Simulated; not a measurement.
# Mg2S2O8, a composed functional: a self-consistent calculation at fixed positions

Program: an electronic-structure code (development build), plane waves with its own PAW datasets. The cell is strained, with displaced atoms. It was generated, and needn't be a real material.

## Input

Lengths are in Å, energies in eV and positions fractional. Keys for the starting density, mixing and convergence are left out.

```yaml
crystal:
  lattice:
    - [2.61623, 4.041499, -0.008614]
    - [2.649539, -4.063385, 0.017537]
    - [-0.0112, 0.021567, -6.623228]
  atoms:
    - { symbol: Mg, position: [0.001478, 0.009079, 0.998326] }
    - { symbol: Mg, position: [0.004062, 0.996229, 0.500073] }
    - { symbol: S, position: [0.359162, 0.656758, 0.754514] }
    - { symbol: S, position: [0.659523, 0.35751, 0.249441] }
    - { symbol: O, position: [0.245236, 0.751031, 0.937219] }
    - { symbol: O, position: [0.755107, 0.259965, 0.434933] }
    - { symbol: O, position: [0.75588, 0.255305, 0.063452] }
    - { symbol: O, position: [0.24711, 0.746235, 0.567278] }
    - { symbol: O, position: [0.697934, 0.765243, 0.747591] }
    - { symbol: O, position: [0.298538, 0.223148, 0.250528] }
    - { symbol: O, position: [0.771457, 0.694518, 0.246276] }
    - { symbol: O, position: [0.228997, 0.30328, 0.746788] }
kpoints:
  mp_grid: { grid: [4, 4, 3], shift: [0.0, 0.0, 0.0] }
magnetization:
  spin_polarized: false
scf:
  occupations: { method: tetrahedron }
  lower_state_search: "off"
hamiltonian:
  pseudopotentials: { kind: paw }
  xc: { exchange: { pbe: 0.46, rpbe: 0.54 }, correlation: lda }
basis:
  ecutwfc: 420
```

## Result

- Free energy: -10329.2757 eV per cell, -860.7730 eV per atom (its zero depends on the PAW datasets)
- Valence electrons: 80
- k-points at the start of the run: 26
- Spin: not polarised

Electrons near each atom are the smooth valence density's integral over a sphere (radii in Å: Mg 1.40, S 1.32, O 0.95). The spheres may overlap, only waves up to 11 Å⁻¹ are summed, and the values aren't ionic charges.

| Atom | Electrons |
|---|---|
| Mg 1 | 9.23 |
| Mg 2 | 9.19 |
| S 3 | 9.60 |
| S 4 | 9.69 |
| O 5 | 5.99 |
| O 6 | 6.00 |
| O 7 | 6.01 |
| O 8 | 5.98 |
| O 9 | 5.98 |
| O 10 | 5.89 |
| O 11 | 5.98 |
| O 12 | 5.91 |

Long-wave Fourier components of the smooth valence density, as the integral over the cell of the density times exp(-iG·r), in electrons:

| h k l | d, Å | Re | Im |
|---|---|---|---|
| 0 0 1 | 6.623 | 0.13 | 0.13 |
| 0 1 0 | 4.432 | 9.08 | -0.11 |
| 1 0 0 | 4.399 | 10.6 | -0.17 |
| 1 -1 0 | 4.052 | 11.3 | -0.61 |
| 0 1 -1 | 3.694 | 13.4 | -0.53 |
| 0 1 1 | 3.673 | -12.9 | -0.25 |
| 1 0 1 | 3.666 | 13.1 | -0.13 |
| 1 0 -1 | 3.663 | -13.0 | 0.55 |
| 1 -1 1 | 3.467 | -14.0 | 0.89 |
| 1 -1 -1 | 3.447 | 13.6 | 0.39 |
| 0 0 2 | 3.312 | 3.50 | -0.39 |
| 0 1 -2 | 2.661 | 16.6 | -0.60 |
| 1 0 2 | 2.647 | 17.3 | -0.19 |
| 0 1 2 | 2.645 | 17.1 | -0.19 |

This state isn't known to be the ground state.
